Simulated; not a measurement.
# CeP2O6H2, PBE: a self-consistent calculation at fixed positions

Program: an electronic-structure code (development build), plane waves with its own PAW datasets. The cell is strained, with displaced atoms. It was generated, and needn't be a real material.

## Input

Lengths are in Å, energies in eV and positions fractional. Keys for the starting density, mixing and convergence are left out.

```yaml
crystal:
  lattice:
    - [2.712826, 4.716421, 0.014786]
    - [-2.807754, 4.771228, -0.078849]
    - [0.092383, -0.036492, 5.433827]
  atoms:
    - { symbol: Ce, position: [0.997075, 0.00187, 0.498852] }
    - { symbol: P, position: [0.663794, 0.666207, 0.193864] }
    - { symbol: P, position: [0.332255, 0.345485, 0.80569] }
    - { symbol: O, position: [0.815915, 0.813531, 0.276887] }
    - { symbol: O, position: [0.378809, 0.806415, 0.277072] }
    - { symbol: O, position: [0.815479, 0.370979, 0.280927] }
    - { symbol: O, position: [0.635027, 0.189368, 0.719205] }
    - { symbol: O, position: [0.197665, 0.178742, 0.72463] }
    - { symbol: O, position: [0.179336, 0.632585, 0.723393] }
    - { symbol: H, position: [0.675651, 0.660078, 0.939149] }
    - { symbol: H, position: [0.321273, 0.342293, 0.053656] }
kpoints:
  mp_grid: { grid: [4, 4, 4], shift: [0.5, 0.5, 0.5] }
magnetization:
  spin_polarized: false
scf:
  occupations: { method: fermi_dirac }
  lower_state_search: "off"
hamiltonian:
  pseudopotentials: { kind: paw }
  xc: pbe
basis:
  ecutwfc: 420
```

## Result

- Free energy: -11529.9757 eV per cell, -1048.1796 eV per atom (its zero depends on the PAW datasets)
- Energy extrapolated to zero smearing: -11529.9757 eV per cell
- Valence electrons: 60
- k-points at the start of the run: 32
- Spin: not polarised

Electrons near each atom are the smooth valence density's integral over a sphere (radii in Å: Ce 1.40, P 1.39, O 0.95, H 0.66). The spheres may overlap, only waves up to 11 Å⁻¹ are summed, and the values aren't ionic charges.

| Atom | Electrons |
|---|---|
| Ce 1 | 9.73 |
| P 2 | 9.83 |
| P 3 | 9.56 |
| O 4 | 6.00 |
| O 5 | 6.08 |
| O 6 | 5.95 |
| O 7 | 6.00 |
| O 8 | 5.98 |
| O 9 | 5.99 |
| H 10 | 0.79 |
| H 11 | 0.82 |

Long-wave Fourier components of the smooth valence density, as its integral over the cell times exp(-iG·r), in electrons:

| h k l | d, Å | Re | Im |
|---|---|---|---|
| 0 0 1 | 5.431 | -10.3 | -0.02 |
| 0 1 0 | 4.810 | 4.61 | 0.27 |
| 1 1 0 | 4.743 | 5.25 | 0.11 |
| 1 0 0 | 4.729 | 4.88 | 0.34 |
| 0 1 -1 | 3.667 | -21.8 | 0.01 |
| 1 0 1 | 3.607 | 6.68 | -0.34 |
| 1 1 -1 | 3.596 | 6.39 | -0.13 |
| 1 1 1 | 3.550 | -21.4 | 0.06 |
| 0 1 1 | 3.538 | 6.31 | 0.45 |
| 1 0 -1 | 3.527 | -21.1 | -0.51 |
| 1 2 0 | 2.767 | 0.25 | -0.34 |
| 1 -1 0 | 2.759 | 0.25 | -0.03 |
| 2 1 0 | 2.720 | 0.22 | 1.36 |
| 0 0 2 | 2.716 | -20.7 | 0.21 |

This state isn't known to be the ground state.
